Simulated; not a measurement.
# ZrN, Hartree-Fock: a self-consistent calculation at fixed positions

Program: an electronic-structure code (development build), plane waves with its own PAW datasets. The cell is a known structure type with other elements put in, at an estimated volume. It was generated, and needn't be a real material.

## Input

Lengths are in Å, energies in eV and positions fractional. Keys for the starting density, mixing and convergence are left out.

```yaml
crystal:
  lattice:
    - [0.0, 2.191848, 2.191848]
    - [2.191848, 0.0, 2.191848]
    - [2.191848, 2.191848, 0.0]
  atoms:
    - { symbol: Zr, position: [0.0, 0.0, 0.0] }
    - { symbol: "N", position: [0.5, 0.5, 0.5] }
kpoints:
  mp_grid: { grid: [4, 4, 4], shift: [0, 0, 0] }
magnetization:
  spin_polarized: false
scf:
  occupations: { method: fermi_dirac, width: 0.0261 }
hamiltonian:
  pseudopotentials: { kind: paw }
  xc: hf
basis:
  ecutwfc: 420
```

## Result

The hybrid ran on the mesh above. Its free energy and density were then corrected to a 7×7×7 mesh, by adding the change that a PBE run showed between the two meshes.

- Free energy: -4516.6784 eV per cell, -2258.3392 eV per atom (its zero depends on the PAW datasets)
- Valence electrons: 17
- k-points at the start of the run: 8
- Spin: not polarised

Electrons near each atom are the smooth valence density's integral over a sphere (radii in Å: Zr 1.40, N 1.02). The spheres may overlap, only waves up to 11 Å⁻¹ are summed, and the values aren't ionic charges.

| Atom | Electrons |
|---|---|
| Zr 1 | 10.60 |
| N 2 | 5.34 |

Long-wave Fourier components of the smooth valence density, as its integral over the cell times exp(-iG·r), in electrons:

| h k l | d, Å | Re | Im |
|---|---|---|---|
| 0 1 0 | 2.531 | 1.67 | 0.00 |
| 1 0 0 | 2.531 | 1.67 | 0.00 |
| 0 0 1 | 2.531 | 1.67 | 0.00 |
| 1 1 1 | 2.531 | 1.67 | 0.00 |
| 0 1 1 | 2.192 | 6.25 | 0.00 |
| 1 0 1 | 2.192 | 6.25 | 0.00 |
| 1 1 0 | 2.192 | 6.25 | 0.00 |
| 1 2 1 | 1.550 | 2.72 | 0.00 |
| 1 -1 0 | 1.550 | 2.72 | 0.00 |
| 2 1 1 | 1.550 | 2.72 | 0.00 |
| 0 1 -1 | 1.550 | 2.72 | 0.00 |
| 1 0 -1 | 1.550 | 2.72 | 0.00 |
| 1 1 2 | 1.550 | 2.72 | 0.00 |
| 0 2 1 | 1.322 | 0.17 | 0.00 |

This state isn't known to be the ground state.
